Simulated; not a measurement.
# S5Rh2Na5, a composed functional: a self-consistent calculation at fixed positions

Program: an electronic-structure code (development build), plane waves with its own PAW datasets. The cell is a known structure type with other elements put in, then strained and with its atoms displaced. It was generated, and needn't be a real material.

## Input

Lengths are in Å, energies in eV and positions fractional. Keys for the starting density, mixing and convergence are left out.

```yaml
crystal:
  lattice:
    - [-0.070428, 0.105897, 6.187803]
    - [4.643869, -4.676884, 2.964251]
    - [4.670198, 4.632785, -3.067821]
  atoms:
    - { symbol: S, position: [0.985252, 0.356322, 0.336436] }
    - { symbol: S, position: [0.34992, 0.676895, 0.33603] }
    - { symbol: S, position: [0.002734, 0.703083, 0.686938] }
    - { symbol: S, position: [0.653642, 0.329162, 0.648881] }
    - { symbol: Rh, position: [0.713911, 0.492677, 0.514821] }
    - { symbol: Rh, position: [0.293818, 0.481227, 0.535585] }
    - { symbol: S, position: [0.506594, 0.983715, 0.986789] }
    - { symbol: Na, position: [0.966149, 0.980082, 0.941028] }
    - { symbol: Na, position: [0.541094, 0.998578, 0.419631] }
    - { symbol: Na, position: [0.498224, 0.593264, 0.963046] }
    - { symbol: Na, position: [0.173557, 0.980671, 0.629356] }
    - { symbol: Na, position: [0.117515, 0.383931, 0.967821] }
kpoints:
  mp_grid: { grid: [4, 3, 3], shift: [0.5, 0.0, 0.5] }
magnetization:
  spin_polarized: false
scf:
  occupations: { method: fermi_dirac }
  lower_state_search: "off"
hamiltonian:
  pseudopotentials: { kind: paw }
  xc: { exchange: rpbe, correlation: lyp }
basis:
  ecutwfc: 420
```

## Result

- Free energy: -24804.0870 eV per cell, -2067.0073 eV per atom (its zero depends on the PAW datasets)
- Energy extrapolated to zero smearing: -24804.0106 eV per cell
- Valence electrons: 109
- k-points at the start of the run: 18
- Spin: not polarised

Electrons near each atom are the smooth valence density's integral over a sphere (radii in Å: S 1.32, Rh 1.40, Na 1.40). The spheres may overlap, only waves up to 11 Å⁻¹ are summed, and the values aren't ionic charges.

| Atom | Electrons |
|---|---|
| S 1 | 5.42 |
| S 2 | 5.65 |
| S 3 | 5.40 |
| S 4 | 6.84 |
| Rh 5 | 17.12 |
| Rh 6 | 16.90 |
| S 7 | 5.24 |
| Na 8 | 8.29 |
| Na 9 | 8.24 |
| Na 10 | 8.29 |
| Na 11 | 8.33 |
| Na 12 | 8.21 |

Long-wave Fourier components of the smooth valence density, as its integral over the cell times exp(-iG·r), in electrons:

| h k l | d, Å | Re | Im |
|---|---|---|---|
| 0 1 0 | 6.649 | -22.9 | 0.35 |
| 0 0 1 | 6.590 | -24.2 | 13.8 |
| 1 0 0 | 5.250 | -6.46 | -8.02 |
| 1 0 -1 | 5.205 | 7.78 | -8.86 |
| 1 1 0 | 5.099 | 9.52 | -5.67 |
| 1 1 -1 | 5.090 | -0.22 | -9.47 |
| 0 1 -1 | 4.706 | 20.2 | 3.29 |
| 0 1 1 | 4.656 | 18.0 | 1.58 |
| 1 -1 0 | 3.550 | 4.71 | 5.78 |
| 1 -1 -1 | 3.525 | -2.90 | 4.92 |
| 1 0 1 | 3.498 | 13.1 | 5.50 |
| 1 0 -2 | 3.459 | -6.57 | 2.95 |
| 1 1 1 | 3.443 | -4.98 | 10.5 |
| 1 1 -2 | 3.434 | -0.97 | 6.37 |

This state isn't known to be the ground state.
